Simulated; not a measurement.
# ZnWO6Sr2, PBEsol: a self-consistent calculation at fixed positions

Program: an electronic-structure code (development build), plane waves with its own PAW datasets. The cell matches entry 1541623 of the Crystallography Open Database, at 0.974 times its volume per atom.

## Input

Lengths are in Å, energies in eV and positions fractional. Keys for the starting density, mixing and convergence are left out.

```yaml
crystal:
  lattice:
    - [0.0, 3.943579, 3.943579]
    - [3.943579, 0.0, 3.943579]
    - [3.943579, 3.943579, 0.0]
  atoms:
    - { symbol: Zn, position: [0.5, 0.5, 0.5] }
    - { symbol: W, position: [0.0, 0.0, 0.0] }
    - { symbol: O, position: [0.725, 0.275, 0.275] }
    - { symbol: O, position: [0.275, 0.725, 0.275] }
    - { symbol: O, position: [0.275, 0.725, 0.725] }
    - { symbol: O, position: [0.725, 0.275, 0.725] }
    - { symbol: O, position: [0.275, 0.275, 0.725] }
    - { symbol: O, position: [0.725, 0.725, 0.275] }
    - { symbol: Sr, position: [0.25, 0.25, 0.25] }
    - { symbol: Sr, position: [0.75, 0.75, 0.75] }
kpoints:
  mp_grid: { grid: [4, 4, 4], shift: [0.0, 0.0, 0.0] }
magnetization:
  spin_polarized: false
scf:
  occupations: { method: tetrahedron }
  lower_state_search: "off"
hamiltonian:
  pseudopotentials: { kind: paw }
  xc: pbesol
basis:
  ecutwfc: 420
```

## Result

- Free energy: -23889.1349 eV per cell, -2388.9135 eV per atom (its zero depends on the PAW datasets)
- Valence electrons: 82
- k-points at the start of the run: 8
- Spin: not polarised

Electrons near each atom are the smooth valence density's integral over a sphere (radii in Å: Zn 1.40, W 1.40, O 0.95, Sr 1.40). The spheres may overlap, only waves up to 11 Å⁻¹ are summed, and the values aren't ionic charges.

| Atom | Electrons |
|---|---|
| Zn 1 | 14.67 |
| W 2 | 12.12 |
| O 3 | 5.67 |
| O 4 | 5.67 |
| O 5 | 5.67 |
| O 6 | 5.67 |
| O 7 | 5.67 |
| O 8 | 5.67 |
| Sr 9 | 8.04 |
| Sr 10 | 8.04 |

Long-wave Fourier components of the smooth valence density, as its integral over the cell times exp(-iG·r), in electrons:

| h k l | d, Å | Re | Im |
|---|---|---|---|
| 0 1 0 | 4.554 | -4.95 | 0.00 |
| 1 0 0 | 4.554 | -4.95 | 0.00 |
| 1 1 1 | 4.554 | -4.95 | 0.00 |
| 0 0 1 | 4.554 | -4.95 | 0.00 |
| 1 1 0 | 3.944 | 17.2 | 0.00 |
| 0 1 1 | 3.944 | 17.2 | 0.00 |
| 1 0 1 | 3.944 | 17.2 | 0.00 |
| 1 2 1 | 2.788 | 15.3 | 0.00 |
| 1 -1 0 | 2.788 | 15.3 | 0.00 |
| 2 1 1 | 2.788 | 15.3 | 0.00 |
| 0 1 -1 | 2.788 | 15.3 | 0.00 |
| 1 0 -1 | 2.788 | 15.3 | 0.00 |
| 1 1 2 | 2.788 | 15.3 | 0.00 |
| 0 2 1 | 2.378 | -1.02 | 0.00 |

This state isn't known to be the ground state.
